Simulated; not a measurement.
# Li6P6, r2SCAN: a self-consistent calculation at fixed positions

Program: an electronic-structure code (development build), plane waves with its own PAW datasets. The cell is a known structure type with other elements put in, at an estimated volume, with no exact symmetry. It was generated, and needn't be a real material.

## Input

Lengths are in Å, energies in eV and positions fractional. Keys for the starting density, mixing and convergence are left out.

```yaml
crystal:
  lattice:
    - [-0.03613796, 3.40725091, 0.00792943]
    - [6.99033819, -1.77918407, 0.02014229]
    - [1.61588967, -0.037501, -8.38237771]
  atoms:
    - { symbol: Li, position: [0.099035, 0.148976, 0.905699] }
    - { symbol: Li, position: [0.933458, 0.858461, 0.09259] }
    - { symbol: Li, position: [0.620482, 0.253392, 0.578299] }
    - { symbol: Li, position: [0.380026, 0.743541, 0.425587] }
    - { symbol: Li, position: [0.716177, 0.500319, 0.707721] }
    - { symbol: Li, position: [0.279798, 0.507748, 0.282382] }
    - { symbol: P, position: [0.671223, 0.305441, 0.313512] }
    - { symbol: P, position: [0.342419, 0.682202, 0.700958] }
    - { symbol: P, position: [0.680613, 0.312524, 0.955548] }
    - { symbol: P, position: [0.344144, 0.676641, 0.04948] }
    - { symbol: P, position: [0.03046, 0.074601, 0.666251] }
    - { symbol: P, position: [0.962395, 0.932429, 0.32981] }
kpoints:
  mp_grid: { grid: [6, 3, 2], shift: [0.0, 0.0, 0.5] }
magnetization:
  spin_polarized: false
scf:
  occupations: { method: fermi_dirac }
  lower_state_search: "off"
hamiltonian:
  pseudopotentials: { kind: paw }
  xc: r2scan
basis:
  ecutwfc: 500
```

## Result

- Free energy: -5776.5301 eV per cell, -481.3775 eV per atom (its zero depends on the PAW datasets)
- Energy extrapolated to zero smearing: -5776.3866 eV per cell
- Valence electrons: 48
- k-points at the start of the run: 18
- Spin: not polarised

Electrons near each atom are the smooth valence density's integral over a sphere (radii in Å: Li 1.40, P 1.39). The spheres may overlap, only waves up to 11 Å⁻¹ are summed, and the values aren't ionic charges.

| Atom | Electrons |
|---|---|
| Li 1 | 3.49 |
| Li 2 | 3.39 |
| Li 3 | 3.43 |
| Li 4 | 3.24 |
| Li 5 | 3.50 |
| Li 6 | 3.47 |
| P 7 | 4.15 |
| P 8 | 4.17 |
| P 9 | 4.15 |
| P 10 | 4.17 |
| P 11 | 4.17 |
| P 12 | 4.16 |

Long-wave Fourier components of the smooth valence density, as its integral over the cell times exp(-iG·r), in electrons:

| h k l | d, Å | Re | Im |
|---|---|---|---|
| 0 0 1 | 8.388 | -0.47 | 0.01 |
| 0 1 0 | 6.850 | -1.22 | -0.35 |
| 0 1 1 | 5.866 | 1.20 | -0.05 |
| 0 1 -1 | 4.880 | -4.12 | 0.44 |
| 0 0 2 | 4.194 | -2.44 | -0.16 |
| 0 1 2 | 3.915 | 5.67 | -0.14 |
| 0 2 0 | 3.425 | -4.53 | -0.81 |
| 0 2 1 | 3.400 | 5.74 | -0.15 |
| 1 -1 0 | 3.322 | 0.87 | 0.46 |
| 0 1 -2 | 3.313 | -0.65 | -0.57 |
| 1 0 0 | 3.290 | -0.32 | 0.01 |
| 1 -1 -1 | 3.142 | 0.35 | -0.20 |
| 1 0 1 | 3.106 | 1.37 | -0.67 |
| 1 -1 1 | 3.037 | 3.50 | 0.28 |

This state isn't known to be the ground state.
